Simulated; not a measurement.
# Mo2H8Hf4, r2SCAN: a self-consistent calculation at fixed positions

Program: an electronic-structure code (development build), plane waves with its own PAW datasets. The cell is a known structure type with other elements put in, then strained and with its atoms displaced. It was generated, and needn't be a real material.

## Input

Lengths are in Å, energies in eV and positions fractional. Keys for the starting density, mixing and convergence are left out.

```yaml
crystal:
  lattice:
    - [-0.057479, 4.22579, 4.469684]
    - [4.63973, -0.130891, 4.543095]
    - [4.595612, 4.255084, -0.086773]
  atoms:
    - { symbol: Mo, position: [0.003834, 0.00263, 0.995894] }
    - { symbol: Mo, position: [0.250493, 0.254252, 0.250584] }
    - { symbol: H, position: [0.376166, 0.373299, 0.375855] }
    - { symbol: H, position: [0.365605, 0.885592, 0.874253] }
    - { symbol: H, position: [0.366478, 0.376008, 0.884101] }
    - { symbol: H, position: [0.878718, 0.370115, 0.880137] }
    - { symbol: H, position: [0.866165, 0.377992, 0.371783] }
    - { symbol: H, position: [0.86953, 0.876134, 0.881424] }
    - { symbol: H, position: [0.371513, 0.874757, 0.384584] }
    - { symbol: H, position: [0.875701, 0.879834, 0.370982] }
    - { symbol: Hf, position: [0.12525, 0.627971, 0.626367] }
    - { symbol: Hf, position: [0.623381, 0.630531, 0.123316] }
    - { symbol: Hf, position: [0.618103, 0.139166, 0.623244] }
    - { symbol: Hf, position: [0.630343, 0.617869, 0.62914] }
kpoints:
  mp_grid: { grid: [4, 4, 4], shift: [0.0, 0.0, 0.5] }
magnetization:
  spin_polarized: false
scf:
  occupations: { method: fermi_dirac, width: 0.0773 }
  lower_state_search: "off"
hamiltonian:
  pseudopotentials: { kind: paw }
  xc: r2scan
basis:
  ecutwfc: 500
```

## Result

- Free energy: -72992.5087 eV per cell, -5213.7506 eV per atom (its zero depends on the PAW datasets)
- Energy extrapolated to zero smearing: -72992.4342 eV per cell
- Valence electrons: 140
- k-points at the start of the run: 32
- Spin: not polarised

Electrons near each atom are the smooth valence density's integral over a sphere (radii in Å: Mo 1.40, H 0.66, Hf 1.40). The spheres may overlap, only waves up to 11 Å⁻¹ are summed, and the values aren't ionic charges.

| Atom | Electrons |
|---|---|
| Mo 1 | 12.26 |
| Mo 2 | 12.24 |
| H 3 | 0.69 |
| H 4 | 0.68 |
| H 5 | 0.68 |
| H 6 | 0.67 |
| H 7 | 0.67 |
| H 8 | 0.68 |
| H 9 | 0.66 |
| H 10 | 0.66 |
| Hf 11 | 23.83 |
| Hf 12 | 23.82 |
| Hf 13 | 23.81 |
| Hf 14 | 23.85 |

Long-wave Fourier components of the smooth valence density, as its integral over the cell times exp(-iG·r), in electrons:

| h k l | d, Å | Re | Im |
|---|---|---|---|
| 0 1 0 | 5.288 | -21.9 | 18.8 |
| 0 0 1 | 5.217 | -19.7 | 21.0 |
| 1 0 0 | 5.168 | -20.5 | 19.5 |
| 1 1 1 | 5.080 | -20.7 | -19.3 |
| 0 1 1 | 4.646 | 2.01 | 0.34 |
| 1 1 0 | 4.548 | 1.15 | -0.14 |
| 1 0 1 | 4.303 | -0.11 | 0.15 |
| 1 0 -1 | 3.255 | 16.7 | -0.09 |
| 1 2 1 | 3.244 | 16.8 | -0.85 |
| 1 -1 0 | 3.193 | 16.5 | -3.23 |
| 0 1 -1 | 3.184 | 16.4 | 3.06 |
| 1 1 2 | 3.122 | 16.1 | -0.48 |
| 2 1 1 | 3.071 | 15.9 | 0.72 |
| 0 2 1 | 2.801 | 31.7 | 29.1 |

This state isn't known to be the ground state.
